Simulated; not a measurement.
# Eu4Os8, r2SCAN: a self-consistent calculation at fixed positions

Program: an electronic-structure code (development build), plane waves with its own PAW datasets. The cell is a known structure type with other elements put in, at an estimated volume. It was generated, and needn't be a real material.

## Input

Lengths are in Å, energies in eV and positions fractional. Keys for the starting density, mixing and convergence are left out.

```yaml
crystal:
  lattice:
    - [6.06444, 0.0, 0.0]
    - [0.0, 6.55658, 0.0]
    - [-0.870517, 0.0, 6.194071]
  atoms:
    - { symbol: Eu, position: [0.2138, 0.4473, 0.3052] }
    - { symbol: Eu, position: [0.7862, 0.9473, 0.1948] }
    - { symbol: Eu, position: [0.7862, 0.5527, 0.6948] }
    - { symbol: Eu, position: [0.2138, 0.0527, 0.8052] }
    - { symbol: Os, position: [0.4009, 0.1093, 0.2158] }
    - { symbol: Os, position: [0.5991, 0.6093, 0.2842] }
    - { symbol: Os, position: [0.5991, 0.8907, 0.7842] }
    - { symbol: Os, position: [0.4009, 0.3907, 0.7158] }
    - { symbol: Os, position: [0.9235, 0.27, 0.9951] }
    - { symbol: Os, position: [0.0765, 0.77, 0.5049] }
    - { symbol: Os, position: [0.0765, 0.73, 0.0049] }
    - { symbol: Os, position: [0.9235, 0.23, 0.4951] }
kpoints:
  mp_grid: { grid: [3, 3, 3], shift: [0.5, 0.0, 0.5] }
magnetization:
  spin_polarized: false
scf:
  occupations: { method: fermi_dirac }
  lower_state_search: standard
hamiltonian:
  pseudopotentials: { kind: paw }
  xc: r2scan
basis:
  ecutwfc: 500
```

## Result

- Free energy: -126249.1109 eV per cell, -10520.7592 eV per atom (its zero depends on the PAW datasets)
- Energy extrapolated to zero smearing: -126248.6124 eV per cell
- Valence electrons: 196
- k-points at the start of the run: 10
- Spin: not polarised

Electrons near each atom are the smooth valence density's integral over a sphere (radii in Å: Eu 1.40, Os 1.40). The spheres may overlap, only waves up to 11 Å⁻¹ are summed, and the values aren't ionic charges.

| Atom | Electrons |
|---|---|
| Eu 1 | 15.49 |
| Eu 2 | 15.49 |
| Eu 3 | 15.49 |
| Eu 4 | 15.49 |
| Os 5 | 14.65 |
| Os 6 | 14.65 |
| Os 7 | 14.65 |
| Os 8 | 14.65 |
| Os 9 | 14.77 |
| Os 10 | 14.77 |
| Os 11 | 14.77 |
| Os 12 | 14.77 |

Long-wave Fourier components of the smooth valence density, as its integral over the cell times exp(-iG·r), in electrons:

| h k l | d, Å | Re | Im |
|---|---|---|---|
| 1 0 0 | 6.005 | 17.1 | 0.00 |
| 0 1 1 | 4.503 | 18.5 | 0.00 |
| 0 1 -1 | 4.503 | 18.5 | 0.00 |
| 1 1 0 | 4.428 | -11.8 | 0.00 |
| 1 -1 0 | 4.428 | 11.8 | 0.00 |
| 1 1 -1 | 3.791 | -28.2 | 0.00 |
| 1 -1 -1 | 3.791 | -28.2 | 0.00 |
| 1 1 1 | 3.439 | 12.3 | 0.00 |
| 1 -1 1 | 3.439 | 12.3 | 0.00 |
| 0 2 0 | 3.278 | 2.01 | 0.00 |
| 0 0 2 | 3.097 | -26.8 | 0.00 |
| 2 0 0 | 3.003 | -1.92 | 0.00 |
| 1 0 -2 | 2.923 | 37.2 | 0.00 |
| 0 2 1 | 2.897 | -12.3 | 0.00 |

This state isn't known to be the ground state.
